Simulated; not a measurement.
# HoS, PBE: a self-consistent calculation at fixed positions

Program: an electronic-structure code (development build), plane waves with its own PAW datasets. The cell is a known structure type with other elements put in, then strained and with its atoms displaced. It was generated, and needn't be a real material.

## Input

Lengths are in Å, energies in eV and positions fractional. Keys for the starting density, mixing and convergence are left out.

```yaml
crystal:
  lattice:
    - [0.00884, 2.897556, 2.896161]
    - [2.811421, 0.040268, 2.864733]
    - [2.689713, 2.744421, 0.161975]
  atoms:
    - { symbol: Ho, position: [0.030536, 0.98154, 0.996106] }
    - { symbol: S, position: [0.504125, 0.497944, 0.467906] }
kpoints:
  mp_grid: { grid: [6, 6, 6], shift: [0.0, 0.5, 0.5] }
magnetization:
  spin_polarized: false
scf:
  occupations: { method: fermi_dirac }
  lower_state_search: "off"
hamiltonian:
  pseudopotentials: { kind: paw }
  xc: pbe
basis:
  ecutwfc: 420
```

## Result

- Free energy: -12223.3792 eV per cell, -6111.6896 eV per atom (its zero depends on the PAW datasets)
- Energy extrapolated to zero smearing: -12223.0514 eV per cell
- Valence electrons: 27
- k-points at the start of the run: 108
- Spin: not polarised

Electrons near each atom are the smooth valence density's integral over a sphere (radii in Å: Ho 1.40, S 1.32). The spheres may overlap, only waves up to 11 Å⁻¹ are summed, and the values aren't ionic charges.

| Atom | Electrons |
|---|---|
| Ho 1 | 19.03 |
| S 2 | 5.49 |

Long-wave Fourier components of the smooth valence density, as its integral over the cell times exp(-iG·r), in electrons:

| h k l | d, Å | Re | Im |
|---|---|---|---|
| 1 1 1 | 3.289 | 11.4 | -1.34 |
| 1 0 0 | 3.275 | 11.1 | -2.68 |
| 0 1 0 | 3.230 | 11.2 | 1.62 |
| 0 0 1 | 3.044 | 11.1 | -0.22 |
| 1 0 1 | 2.794 | 15.1 | -1.74 |
| 1 1 0 | 2.792 | 15.3 | -1.01 |
| 0 1 1 | 2.742 | 14.8 | 2.27 |
| 2 1 1 | 2.048 | 10.3 | -2.18 |
| 1 2 1 | 2.006 | 10.2 | 0.78 |
| 1 -1 0 | 2.001 | 9.78 | -2.88 |
| 1 1 2 | 1.916 | 9.51 | 0.00 |
| 1 0 -1 | 1.910 | 9.30 | -2.05 |
| 0 1 -1 | 1.909 | 9.47 | 0.69 |
| 2 2 1 | 1.732 | 7.46 | -1.04 |

This state isn't known to be the ground state.
